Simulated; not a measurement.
# Mn2As2Zn, r2SCAN: a self-consistent calculation at fixed positions

Program: an electronic-structure code (development build), plane waves with its own PAW datasets. The cell is a slab in vacuum. It was generated, and needn't be a real material.

## Input

Lengths are in Å, energies in eV and positions fractional. Keys for the starting density, mixing and convergence are left out.

```yaml
crystal:
  lattice:
    - [4.235565, 0.0, 0.0]
    - [-2.158104, 3.637263, 0.0]
    - [0.0, 0.0, 22.29767506]
  atoms:
    - { symbol: Mn, position: [0.378491, 0.702259, 0.50858451], spin: 4.5 }
    - { symbol: Mn, position: [0.723564, 0.358632, 0.58416866], spin: -4.5 }
    - { symbol: As, position: [0.314705, 0.561178, 0.61879434], spin: 0.0 }
    - { symbol: As, position: [0.713891, 0.339733, 0.45245228], spin: 0.0 }
    - { symbol: Zn, position: [0.941059, 0.92066, 0.38120566], spin: 0.0 }
kpoints:
  mp_grid: { grid: [5, 5, 1], shift: [0.5, 0.0, 0.0] }
magnetization:
  spin_polarized: true
scf:
  occupations: { method: gaussian, width: 0.0632 }
hamiltonian:
  pseudopotentials: { kind: paw }
  xc: r2scan
efield:
  axis: 3
  dipole_correction: true
basis:
  ecutwfc: 500
```

## Result

- Free energy: -20861.6453 eV per cell, -4172.3291 eV per atom (its zero depends on the PAW datasets)
- Energy extrapolated to zero smearing: -20861.6414 eV per cell
- Valence electrons: 72
- k-points at the start of the run: 13
- Spin: collinear
- Total spin moment of the cell: about -0.5 μB

Electrons near each atom are the smooth valence density's integral over a sphere (radii in Å: Mn 1.40, As 1.40, Zn 1.40). The spheres may overlap, only waves up to 11 Å⁻¹ are summed, and the values aren't ionic charges. The spin moments are the program's own, from other spheres that don't overlap.

| Atom | Electrons | Spin moment, μB |
|---|---|---|
| Mn 1 | 13.98 | 4.01 |
| Mn 2 | 14.11 | -3.86 |
| As 3 | 14.19 | 0.09 |
| As 4 | 14.00 | -0.14 |
| Zn 5 | 10.84 | -0.15 |

Long-wave Fourier components of the smooth valence density, as its integral over the cell times exp(-iG·r), in electrons:

| h k l | d, Å | Re | Im |
|---|---|---|---|
| 0 0 1 | 22.298 | -61.5 | 5.97 |
| 0 0 2 | 11.149 | 35.5 | -8.92 |
| 0 0 3 | 7.433 | -6.66 | 7.42 |
| 0 0 4 | 5.574 | -12.6 | -2.23 |
| 0 0 5 | 4.460 | 16.5 | -4.35 |
| 0 0 6 | 3.716 | -8.04 | 9.77 |
| 1 -1 0 | 3.678 | -11.2 | 3.80 |
| 1 0 0 | 3.643 | -8.48 | 7.25 |
| 0 1 0 | 3.637 | -19.0 | 1.15 |
| 1 -1 1 | 3.629 | 5.18 | -10.3 |
| 1 -1 -1 | 3.629 | 19.3 | 5.14 |
| 1 0 1 | 3.595 | 16.4 | -16.5 |
| 1 0 -1 | 3.595 | 1.87 | 2.38 |
| 0 1 1 | 3.590 | 18.1 | -15.0 |

This state isn't known to be the ground state.
